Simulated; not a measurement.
# Co2In6, ωPBEh: a self-consistent calculation at fixed positions

Program: an electronic-structure code (development build), plane waves with its own PAW datasets. The cell is a known structure type with other elements put in, then strained and with its atoms displaced. It was generated, and needn't be a real material.

## Input

Lengths are in Å, energies in eV and positions fractional. Keys for the starting density, mixing and convergence are left out.

```yaml
crystal:
  lattice:
    - [3.424726, -0.100999, -0.027515]
    - [1.856499, -4.862131, -0.03436]
    - [0.072463, -0.03802, -9.34722]
  atoms:
    - { symbol: Co, position: [0.16279, 0.534197, 0.640098] }
    - { symbol: Co, position: [0.804726, 0.446056, 0.125253] }
    - { symbol: In, position: [0.635259, 0.745478, 0.427954] }
    - { symbol: In, position: [0.34801, 0.207973, 0.927385] }
    - { symbol: In, position: [0.910063, 0.034779, 0.632534] }
    - { symbol: In, position: [0.0212, 0.944844, 0.159778] }
    - { symbol: In, position: [0.634766, 0.72195, 0.84291] }
    - { symbol: In, position: [0.319964, 0.322627, 0.343416] }
kpoints:
  mp_grid: { grid: [4, 3, 1], shift: [0, 0, 0] }
magnetization:
  spin_polarized: false
scf:
  occupations: { method: fermi_dirac }
hamiltonian:
  pseudopotentials: { kind: paw }
  xc: wpbeh
basis:
  ecutwfc: 420
```

## Result

The hybrid ran on the mesh above. Its free energy and density were then corrected to a 6×4×2 mesh, by adding the change that a PBE run showed between the two meshes.

- Free energy: -43838.0925 eV per cell, -5479.7616 eV per atom (its zero depends on the PAW datasets)
- Valence electrons: 112
- k-points at the start of the run: 7
- Spin: not polarised

Electrons near each atom are the smooth valence density's integral over a sphere (radii in Å: Co 1.39, In 1.40). The spheres may overlap, only waves up to 11 Å⁻¹ are summed, and the values aren't ionic charges.

| Atom | Electrons |
|---|---|
| Co 1 | 16.68 |
| Co 2 | 16.65 |
| In 3 | 11.66 |
| In 4 | 11.65 |
| In 5 | 11.57 |
| In 6 | 11.54 |
| In 7 | 11.67 |
| In 8 | 11.62 |

Long-wave Fourier components of the smooth valence density, as its integral over the cell times exp(-iG·r), in electrons:

| h k l | d, Å | Re | Im |
|---|---|---|---|
| 0 0 1 | 9.346 | -0.55 | -0.15 |
| 0 1 0 | 4.805 | -13.3 | 0.69 |
| 0 0 2 | 4.673 | -3.56 | -14.4 |
| 0 1 1 | 4.287 | -6.59 | -7.87 |
| 0 1 -1 | 4.260 | 10.2 | -10.7 |
| 0 1 2 | 3.363 | -0.12 | 5.61 |
| 0 1 -2 | 3.337 | 3.34 | -8.93 |
| 1 1 0 | 3.284 | -12.6 | 0.99 |
| 1 0 0 | 3.163 | 7.35 | 2.59 |
| 0 0 3 | 3.115 | 0.57 | 0.72 |
| 1 1 1 | 3.115 | -12.1 | -22.3 |
| 1 1 -1 | 3.082 | 12.9 | -12.4 |
| 1 0 1 | 3.007 | 5.85 | 7.53 |
| 1 0 -1 | 2.986 | -9.60 | 9.06 |

This state isn't known to be the ground state.
